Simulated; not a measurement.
# F8, a composed functional: a self-consistent calculation at fixed positions

Program: an electronic-structure code (development build), plane waves with its own PAW datasets. The cell is strained, with displaced atoms. It was generated, and needn't be a real material.

## Input

Lengths are in Å, energies in eV and positions fractional. Keys for the starting density, mixing and convergence are left out.

```yaml
crystal:
  lattice:
    - [2.643535, 4.962242, 0.040767]
    - [2.69851, -1.684808, -0.002818]
    - [-1.192364, -1.698894, -7.005572]
  atoms:
    - { symbol: F, position: [0.961018, 0.045641, 0.892869] }
    - { symbol: F, position: [0.480686, 0.497398, 0.90757] }
    - { symbol: F, position: [0.514189, 0.452222, 0.101691] }
    - { symbol: F, position: [0.034766, 0.938253, 0.103997] }
    - { symbol: F, position: [0.463297, 0.951793, 0.405672] }
    - { symbol: F, position: [0.950893, 0.461291, 0.399087] }
    - { symbol: F, position: [0.053145, 0.522577, 0.609896] }
    - { symbol: F, position: [0.543955, 0.00673, 0.594549] }
kpoints:
  mp_grid: { grid: [4, 6, 3], shift: [0.5, 0.5, 0.5] }
magnetization:
  spin_polarized: false
scf:
  occupations: { method: fermi_dirac }
  lower_state_search: "off"
hamiltonian:
  pseudopotentials: { kind: paw }
  xc: { exchange: { b88: 0.56, rpw86: 0.44 }, correlation: lyp }
basis:
  ecutwfc: 420
```

## Result

- Free energy: -6482.4622 eV per cell, -810.3078 eV per atom (its zero depends on the PAW datasets)
- Energy extrapolated to zero smearing: -6482.4618 eV per cell
- Valence electrons: 56
- k-points at the start of the run: 36
- Spin: not polarised

Electrons near each atom are the smooth valence density's integral over a sphere (radii in Å: F 0.96). The spheres may overlap, only waves up to 11 Å⁻¹ are summed, and the values aren't ionic charges.

| Atom | Electrons |
|---|---|
| F 1 | 6.44 |
| F 2 | 6.62 |
| F 3 | 6.62 |
| F 4 | 6.44 |
| F 5 | 6.74 |
| F 6 | 6.48 |
| F 7 | 6.48 |
| F 8 | 6.74 |

Long-wave Fourier components of the smooth valence density, as its integral over the cell times exp(-iG·r), in electrons:

| h k l | d, Å | Re | Im |
|---|---|---|---|
| 0 0 1 | 6.990 | -0.11 | 0.09 |
| 1 0 0 | 5.367 | -0.49 | 0.09 |
| 1 0 -1 | 5.020 | 0.43 | -0.90 |
| 1 0 1 | 3.762 | -0.24 | 0.36 |
| 0 0 2 | 3.495 | 13.4 | -0.33 |
| 1 0 -2 | 3.418 | -0.38 | 0.01 |
| 0 1 0 | 3.172 | -0.39 | -0.32 |
| 0 1 -1 | 2.928 | -2.01 | -1.68 |
| 0 1 1 | 2.850 | -0.01 | -1.38 |
| 1 -1 0 | 2.826 | -1.71 | 0.46 |
| 2 0 -1 | 2.791 | -0.94 | 1.14 |
| 1 -1 -1 | 2.738 | 35.9 | -3.11 |
| 2 0 0 | 2.684 | 34.5 | -0.05 |
| 1 1 0 | 2.644 | 1.86 | 1.01 |

This state isn't known to be the ground state.
